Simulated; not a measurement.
# Cl4Bi2Ag2S2, PBEsol: a self-consistent calculation at fixed positions

Program: an electronic-structure code (development build), plane waves with its own PAW datasets. The cell is strained, with displaced atoms. It was generated, and needn't be a real material.

## Input

Lengths are in Å, energies in eV and positions fractional. Keys for the starting density, mixing and convergence are left out.

```yaml
crystal:
  lattice:
    - [4.198417, 0.038488, -0.052507]
    - [2.032759, -6.757054, 0.2069]
    - [0.116677, 0.30008, -9.100857]
  atoms:
    - { symbol: Cl, position: [0.354725, 0.304052, 0.434101] }
    - { symbol: Cl, position: [0.662558, 0.693127, 0.936682] }
    - { symbol: Cl, position: [0.653411, 0.681834, 0.55585] }
    - { symbol: Cl, position: [0.334177, 0.312274, 0.061966] }
    - { symbol: Bi, position: [0.297973, 0.418565, 0.746285] }
    - { symbol: Bi, position: [0.696146, 0.58705, 0.257027] }
    - { symbol: Ag, position: [0.00793, 0.005051, 0.499713] }
    - { symbol: Ag, position: [0.997357, 0.9951, 0.004494] }
    - { symbol: S, position: [0.912961, 0.167489, 0.749122] }
    - { symbol: S, position: [0.083858, 0.828179, 0.24253] }
kpoints:
  mp_grid: { grid: [5, 3, 2], shift: [0.0, 0.5, 0.5] }
magnetization:
  spin_polarized: false
scf:
  occupations: { method: fermi_dirac }
  lower_state_search: "off"
hamiltonian:
  pseudopotentials: { kind: paw }
  xc: pbesol
basis:
  ecutwfc: 420
```

## Result

- Free energy: -45547.0194 eV per cell, -4554.7019 eV per atom (its zero depends on the PAW datasets)
- Energy extrapolated to zero smearing: -45547.0179 eV per cell
- Valence electrons: 108
- k-points at the start of the run: 15
- Spin: not polarised

Electrons near each atom are the smooth valence density's integral over a sphere (radii in Å: Cl 1.28, Bi 1.40, Ag 1.40, S 1.32). The spheres may overlap, only waves up to 11 Å⁻¹ are summed, and the values aren't ionic charges.

| Atom | Electrons |
|---|---|
| Cl 1 | 6.12 |
| Cl 2 | 6.12 |
| Cl 3 | 6.13 |
| Cl 4 | 6.11 |
| Bi 5 | 12.51 |
| Bi 6 | 12.54 |
| Ag 7 | 17.94 |
| Ag 8 | 17.87 |
| S 9 | 5.26 |
| S 10 | 5.29 |

Long-wave Fourier components of the smooth valence density, as its integral over the cell times exp(-iG·r), in electrons:

| h k l | d, Å | Re | Im |
|---|---|---|---|
| 0 0 1 | 9.083 | -0.74 | -0.86 |
| 0 1 0 | 6.764 | 8.53 | 0.29 |
| 0 1 -1 | 5.608 | -11.3 | 1.83 |
| 0 1 1 | 5.259 | 12.7 | 0.64 |
| 0 0 2 | 4.542 | 16.4 | -0.28 |
| 1 0 0 | 4.029 | 19.5 | -0.45 |
| 1 1 0 | 3.989 | 21.3 | -0.41 |
| 0 1 -2 | 3.893 | 38.2 | 1.03 |
| 1 0 1 | 3.743 | 9.62 | 0.45 |
| 0 1 2 | 3.659 | 36.0 | -1.15 |
| 1 1 1 | 3.656 | -9.61 | 2.11 |
| 1 1 -1 | 3.647 | 8.75 | 2.54 |
| 1 0 -1 | 3.625 | -7.54 | 0.38 |
| 0 2 0 | 3.382 | 20.7 | -0.72 |

This state isn't known to be the ground state.
